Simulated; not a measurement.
# Ru2Tl, PBE0: a self-consistent calculation at fixed positions

Program: an electronic-structure code (development build), plane waves with its own PAW datasets. The cell is a known structure type with other elements put in, at an estimated volume. It was generated, and needn't be a real material.

## Input

Lengths are in Å, energies in eV and positions fractional. Keys for the starting density, mixing and convergence are left out.

```yaml
crystal:
  lattice:
    - [0.0, 0.0, 4.120828]
    - [3.148791, 0.0, 0.0]
    - [1.574396, 4.564986, -2.060414]
  atoms:
    - { symbol: Ru, position: [0.339, 0.661, 0.678] }
    - { symbol: Ru, position: [0.661, 0.339, 0.322] }
    - { symbol: Tl, position: [0.0, 0.0, 0.0] }
kpoints:
  mp_grid: { grid: [3, 4, 2], shift: [0, 0, 0] }
magnetization:
  spin_polarized: false
scf:
  occupations: { method: fermi_dirac }
hamiltonian:
  pseudopotentials: { kind: paw }
  xc: pbe0
basis:
  ecutwfc: 420
```

## Result

The hybrid ran on the mesh above. Its free energy and density were then corrected to a 5×6×4 mesh, by adding the change that a PBE run showed between the two meshes.

- Free energy: -23201.0566 eV per cell, -7733.6855 eV per atom (its zero depends on the PAW datasets)
- Valence electrons: 45
- k-points at the start of the run: 14
- Spin: not polarised

Electrons near each atom are the smooth valence density's integral over a sphere (radii in Å: Ru 1.40, Tl 1.40). The spheres may overlap, only waves up to 11 Å⁻¹ are summed, and the values aren't ionic charges.

| Atom | Electrons |
|---|---|
| Ru 1 | 14.74 |
| Ru 2 | 14.74 |
| Tl 3 | 11.34 |

Long-wave Fourier components of the smooth valence density, as its integral over the cell times exp(-iG·r), in electrons:

| h k l | d, Å | Re | Im |
|---|---|---|---|
| 0 0 1 | 4.565 | -1.49 | 0.00 |
| 1 0 0 | 3.756 | -3.69 | 0.00 |
| 1 0 -1 | 3.756 | -3.69 | 0.00 |
| 0 1 0 | 2.977 | -3.28 | 0.00 |
| 0 1 1 | 2.977 | -3.28 | 0.00 |
| 1 1 0 | 2.502 | 21.3 | 0.00 |
| 1 -1 -1 | 2.502 | 21.3 | 0.00 |
| 1 0 1 | 2.448 | 20.6 | 0.00 |
| 1 0 -2 | 2.448 | 20.6 | 0.00 |
| 0 0 2 | 2.283 | -3.86 | 0.00 |
| 1 1 1 | 2.194 | -1.25 | 0.00 |
| 1 1 -1 | 2.194 | -1.24 | 0.00 |
| 1 -1 0 | 2.194 | -1.25 | 0.00 |
| 1 -1 -2 | 2.194 | -1.23 | 0.00 |

This state isn't known to be the ground state.
